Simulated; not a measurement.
# Bi4Rh2O8, r2SCAN +U: a self-consistent calculation at fixed positions

Program: an electronic-structure code (development build), plane waves with its own PAW datasets. The cell is a known structure type with other elements put in, at an estimated volume. It was generated, and needn't be a real material.

## Input

Lengths are in Å, energies in eV and positions fractional. Keys for the starting density, mixing and convergence are left out.

```yaml
crystal:
  lattice:
    - [0.0, 0.0, 5.814705]
    - [4.242698, -4.242698, 2.907353]
    - [4.242698, 4.242698, -2.907353]
  atoms:
    - { symbol: Bi, position: [0.3222, 0.8556, 0.5] }
    - { symbol: Bi, position: [0.1778, 0.5, 0.8556] }
    - { symbol: Bi, position: [0.6778, 0.1444, 0.5] }
    - { symbol: Bi, position: [0.8222, 0.5, 0.1444] }
    - { symbol: Rh, position: [0.1699, 0.0, 0.0] }
    - { symbol: Rh, position: [0.6699, 0.0, 0.0] }
    - { symbol: O, position: [0.248, 0.112, 0.308] }
    - { symbol: O, position: [0.36, 0.692, 0.112] }
    - { symbol: O, position: [0.052, 0.888, 0.692] }
    - { symbol: O, position: [0.94, 0.308, 0.888] }
    - { symbol: O, position: [0.748, 0.692, 0.888] }
    - { symbol: O, position: [0.86, 0.888, 0.308] }
    - { symbol: O, position: [0.552, 0.308, 0.112] }
    - { symbol: O, position: [0.44, 0.112, 0.692] }
kpoints:
  mp_grid: { grid: [4, 3, 3], shift: [0.5, 0.0, 0.0] }
magnetization:
  spin_polarized: false
scf:
  occupations: { method: gaussian, width: 0.0159 }
  lower_state_search: "off"
hamiltonian:
  pseudopotentials: { kind: paw }
  xc: r2scan
  hubbard:
    projectors: all-electron-ortho-atomic
    sites: [{ species: Rh, l: d, u_eff: 1.94 }]
basis:
  ecutwfc: 500
```

## Result

- Free energy: -67012.3955 eV per cell, -4786.5997 eV per atom (its zero depends on the PAW datasets)
- Energy extrapolated to zero smearing: -67012.3946 eV per cell
- Valence electrons: 142
- k-points at the start of the run: 12
- Spin: not polarised

Electrons near each atom are the smooth valence density's integral over a sphere (radii in Å: Bi 1.40, Rh 1.40, O 0.95). The spheres may overlap, only waves up to 11 Å⁻¹ are summed, and the values aren't ionic charges.

| Atom | Electrons |
|---|---|
| Bi 1 | 12.81 |
| Bi 2 | 12.81 |
| Bi 3 | 12.81 |
| Bi 4 | 12.81 |
| Rh 5 | 16.81 |
| Rh 6 | 16.81 |
| O 7 | 5.75 |
| O 8 | 5.75 |
| O 9 | 5.75 |
| O 10 | 5.75 |
| O 11 | 5.75 |
| O 12 | 5.75 |
| O 13 | 5.75 |
| O 14 | 5.75 |

Eigenvalues of the Hubbard occupation matrices (for one spin):

- Rh 5 4d: 0.40 0.60 0.94 0.98 0.98
- Rh 6 4d: 0.40 0.60 0.94 0.98 0.98

Long-wave Fourier components of the smooth valence density, as its integral over the cell times exp(-iG·r), in electrons:

| h k l | d, Å | Re | Im |
|---|---|---|---|
| 0 0 1 | 6.000 | 29.6 | 0.00 |
| 0 1 0 | 6.000 | 29.6 | 0.00 |
| 0 1 1 | 4.243 | -10.3 | 0.00 |
| 0 1 -1 | 4.243 | -10.3 | 0.00 |
| 1 0 1 | 3.178 | 16.6 | 9.71 |
| 1 0 -2 | 3.178 | -16.6 | -9.71 |
| 1 1 1 | 3.178 | -16.6 | -9.71 |
| 1 2 0 | 3.178 | 16.6 | 9.71 |
| 1 -1 0 | 3.178 | -16.6 | -9.71 |
| 1 -1 -1 | 3.178 | 16.6 | 9.71 |
| 1 1 -2 | 3.178 | 16.6 | 9.71 |
| 1 2 -1 | 3.178 | -16.6 | -9.71 |
| 0 0 2 | 3.000 | 22.5 | 0.00 |
| 0 2 0 | 3.000 | 22.5 | 0.00 |

This state isn't known to be the ground state.
